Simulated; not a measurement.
# SGe6, revPBE: a self-consistent calculation at fixed positions

Program: an electronic-structure code (development build), plane waves with its own PAW datasets. The cell is a known structure type with other elements put in, at an estimated volume. It was generated, and needn't be a real material.

## Input

Lengths are in Å, energies in eV and positions fractional. Keys for the starting density, mixing and convergence are left out.

```yaml
crystal:
  lattice:
    - [5.11169, 0.0, 0.0]
    - [0.0, 5.11169, 0.0]
    - [0.0, 0.0, 5.11169]
  atoms:
    - { symbol: S, position: [0.0, 0.0, 0.0] }
    - { symbol: Ge, position: [0.2043, 0.5, 0.5] }
    - { symbol: Ge, position: [0.5, 0.2043, 0.5] }
    - { symbol: Ge, position: [0.7957, 0.5, 0.5] }
    - { symbol: Ge, position: [0.5, 0.7957, 0.5] }
    - { symbol: Ge, position: [0.5, 0.5, 0.2043] }
    - { symbol: Ge, position: [0.5, 0.5, 0.7957] }
kpoints:
  mp_grid: { grid: [4, 4, 4], shift: [0.0, 0.0, 0.0] }
magnetization:
  spin_polarized: false
scf:
  occupations: { method: fermi_dirac }
  lower_state_search: "off"
hamiltonian:
  pseudopotentials: { kind: paw }
  xc: revpbe
basis:
  ecutwfc: 420
```

## Result

- Free energy: -26678.8046 eV per cell, -3811.2578 eV per atom (its zero depends on the PAW datasets)
- Energy extrapolated to zero smearing: -26678.7664 eV per cell
- Valence electrons: 90
- k-points at the start of the run: 10
- Spin: not polarised

Electrons near each atom are the smooth valence density's integral over a sphere (radii in Å: S 1.32, Ge 1.40). The spheres may overlap, only waves up to 11 Å⁻¹ are summed, and the values aren't ionic charges.

| Atom | Electrons |
|---|---|
| S 1 | 5.11 |
| Ge 2 | 14.41 |
| Ge 3 | 14.41 |
| Ge 4 | 14.41 |
| Ge 5 | 14.41 |
| Ge 6 | 14.41 |
| Ge 7 | 14.41 |

Long-wave Fourier components of the smooth valence density, as its integral over the cell times exp(-iG·r), in electrons:

| h k l | d, Å | Re | Im |
|---|---|---|---|
| 0 0 1 | 5.112 | -36.5 | 0.00 |
| 0 1 0 | 5.112 | -36.5 | 0.00 |
| 1 0 0 | 5.112 | -36.5 | 0.00 |
| 0 1 1 | 3.615 | 12.9 | 0.00 |
| 0 1 -1 | 3.615 | 12.9 | 0.00 |
| 1 0 1 | 3.615 | 12.9 | 0.00 |
| 1 0 -1 | 3.615 | 12.9 | 0.00 |
| 1 1 0 | 3.615 | 12.9 | 0.00 |
| 1 -1 0 | 3.615 | 12.9 | 0.00 |
| 1 1 1 | 2.951 | 18.6 | 0.00 |
| 1 1 -1 | 2.951 | 18.6 | 0.00 |
| 1 -1 1 | 2.951 | 18.6 | 0.00 |
| 1 -1 -1 | 2.951 | 18.6 | 0.00 |
| 0 0 2 | 2.556 | 22.3 | 0.00 |

This state isn't known to be the ground state.
